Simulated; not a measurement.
# Pd2Bi2, r2SCANh: a self-consistent calculation at fixed positions

Program: an electronic-structure code (development build), plane waves with its own PAW datasets. The cell is a known structure type with other elements put in, then strained and with its atoms displaced. It was generated, and needn't be a real material.

## Input

Lengths are in Å, energies in eV and positions fractional. Keys for the starting density, mixing and convergence are left out.

```yaml
crystal:
  lattice:
    - [4.160922, 0.017544, -0.037571]
    - [-2.065268, 3.582105, -0.082121]
    - [-0.05197, -0.161172, 5.512033]
  atoms:
    - { symbol: Pd, position: [0.986898, 0.034378, 0.996265] }
    - { symbol: Pd, position: [0.021793, 0.966962, 0.54264] }
    - { symbol: Bi, position: [0.357541, 0.691048, 0.232358] }
    - { symbol: Bi, position: [0.681161, 0.360121, 0.766639] }
kpoints:
  mp_grid: { grid: [3, 3, 2], shift: [0, 0, 0] }
magnetization:
  spin_polarized: false
scf:
  occupations: { method: fermi_dirac, width: 0.0757 }
hamiltonian:
  pseudopotentials: { kind: paw }
  xc: r2scanh
basis:
  ecutwfc: 500
```

## Result

The hybrid ran on the mesh above. Its free energy and density were then corrected to a 5×5×3 mesh, by adding the change that an r2SCAN run showed between the two meshes.

- Free energy: -38791.1255 eV per cell, -9697.7814 eV per atom (its zero depends on the PAW datasets)
- Valence electrons: 66
- k-points at the start of the run: 10
- Spin: not polarised

Electrons near each atom are the smooth valence density's integral over a sphere (radii in Å: Pd 1.40, Bi 1.40). The spheres may overlap, only waves up to 11 Å⁻¹ are summed, and the values aren't ionic charges.

| Atom | Electrons |
|---|---|
| Pd 1 | 17.70 |
| Pd 2 | 17.57 |
| Bi 3 | 12.93 |
| Bi 4 | 13.04 |

Long-wave Fourier components of the smooth valence density, as its integral over the cell times exp(-iG·r), in electrons:

| h k l | d, Å | Re | Im |
|---|---|---|---|
| 0 0 1 | 5.505 | 3.14 | 4.54 |
| 1 0 0 | 3.611 | 16.6 | 0.47 |
| 1 -1 0 | 3.587 | 16.3 | -0.92 |
| 0 1 0 | 3.586 | 16.5 | 1.43 |
| 0 1 -1 | 3.087 | -13.6 | -5.96 |
| 1 0 -1 | 3.083 | 12.8 | -2.43 |
| 1 -1 1 | 3.023 | 14.7 | 11.1 |
| 1 -1 -1 | 2.987 | -15.0 | 3.57 |
| 1 0 1 | 2.959 | -13.0 | 7.46 |
| 0 1 1 | 2.929 | 12.0 | -3.46 |
| 0 0 2 | 2.752 | 6.25 | -5.15 |
| 0 1 -2 | 2.246 | 18.1 | 3.11 |
| 1 0 -2 | 2.237 | 24.0 | 2.74 |
| 1 -1 2 | 2.197 | 20.0 | -3.38 |

This state isn't known to be the ground state.
